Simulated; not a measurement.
# Nb4S8Ga, r2SCAN: a self-consistent calculation at fixed positions

Program: an electronic-structure code (development build), plane waves with its own PAW datasets. The cell is a known structure type with other elements put in, then strained and with its atoms displaced. It was generated, and needn't be a real material.

## Input

Lengths are in Å, energies in eV and positions fractional. Keys for the starting density, mixing and convergence are left out.

```yaml
crystal:
  lattice:
    - [-0.01551, 4.986538, 4.980448]
    - [4.968518, -0.006414, 4.971353]
    - [4.9695, 4.978424, -0.007396]
  atoms:
    - { symbol: Nb, position: [0.439221, 0.394343, 0.405731] }
    - { symbol: Nb, position: [0.852941, 0.354563, 0.368328] }
    - { symbol: Nb, position: [0.368164, 0.416823, 0.824509] }
    - { symbol: Nb, position: [0.460926, 0.790141, 0.386283] }
    - { symbol: S, position: [0.649596, 0.675647, 0.624419] }
    - { symbol: S, position: [0.085302, 0.629432, 0.622218] }
    - { symbol: S, position: [0.63344, 0.630345, 0.105628] }
    - { symbol: S, position: [0.677909, 0.079349, 0.630878] }
    - { symbol: S, position: [0.147322, 0.112071, 0.145828] }
    - { symbol: S, position: [0.559354, 0.149856, 0.139423] }
    - { symbol: S, position: [0.138768, 0.142403, 0.558534] }
    - { symbol: S, position: [0.122525, 0.590433, 0.173339] }
    - { symbol: Ga, position: [0.002103, 0.033511, 0.958009] }
kpoints:
  mp_grid: { grid: [3, 3, 3], shift: [0.0, 0.0, 0.5] }
magnetization:
  spin_polarized: false
scf:
  occupations: { method: fermi_dirac }
  lower_state_search: "off"
hamiltonian:
  pseudopotentials: { kind: paw }
  xc: r2scan
basis:
  ecutwfc: 500
```

## Result

- Free energy: -29302.3645 eV per cell, -2254.0280 eV per atom (its zero depends on the PAW datasets)
- Energy extrapolated to zero smearing: -29302.2885 eV per cell
- Valence electrons: 113
- k-points at the start of the run: 14
- Spin: not polarised

Electrons near each atom are the smooth valence density's integral over a sphere (radii in Å: Nb 1.40, S 1.32, Ga 1.40). The spheres may overlap, only waves up to 11 Å⁻¹ are summed, and the values aren't ionic charges.

| Atom | Electrons |
|---|---|
| Nb 1 | 11.74 |
| Nb 2 | 11.72 |
| Nb 3 | 11.24 |
| Nb 4 | 11.68 |
| S 5 | 5.41 |
| S 6 | 5.39 |
| S 7 | 5.78 |
| S 8 | 5.55 |
| S 9 | 5.50 |
| S 10 | 5.47 |
| S 11 | 5.49 |
| S 12 | 5.38 |
| Ga 13 | 11.90 |

Long-wave Fourier components of the smooth valence density, as the integral over the cell of the density times exp(-iG·r), in electrons:

| h k l | d, Å | Re | Im |
|---|---|---|---|
| 1 0 0 | 5.764 | -8.57 | -5.72 |
| 0 0 1 | 5.751 | -10.8 | -11.0 |
| 0 1 0 | 5.750 | -9.37 | -11.4 |
| 1 1 1 | 5.740 | -12.3 | 8.63 |
| 1 0 1 | 4.986 | 18.3 | 0.15 |
| 1 1 0 | 4.980 | 14.1 | -3.41 |
| 0 1 1 | 4.977 | 12.3 | 1.17 |
| 1 -1 0 | 3.527 | 14.2 | 8.75 |
| 1 0 -1 | 3.526 | 9.28 | -7.19 |
| 2 1 1 | 3.524 | 14.8 | -0.99 |
| 0 1 -1 | 3.523 | 12.2 | -4.62 |
| 1 1 2 | 3.517 | 13.3 | 7.09 |
| 1 2 1 | 3.514 | 13.2 | 5.59 |
| 2 0 1 | 3.009 | 4.83 | -12.0 |

This state isn't known to be the ground state.
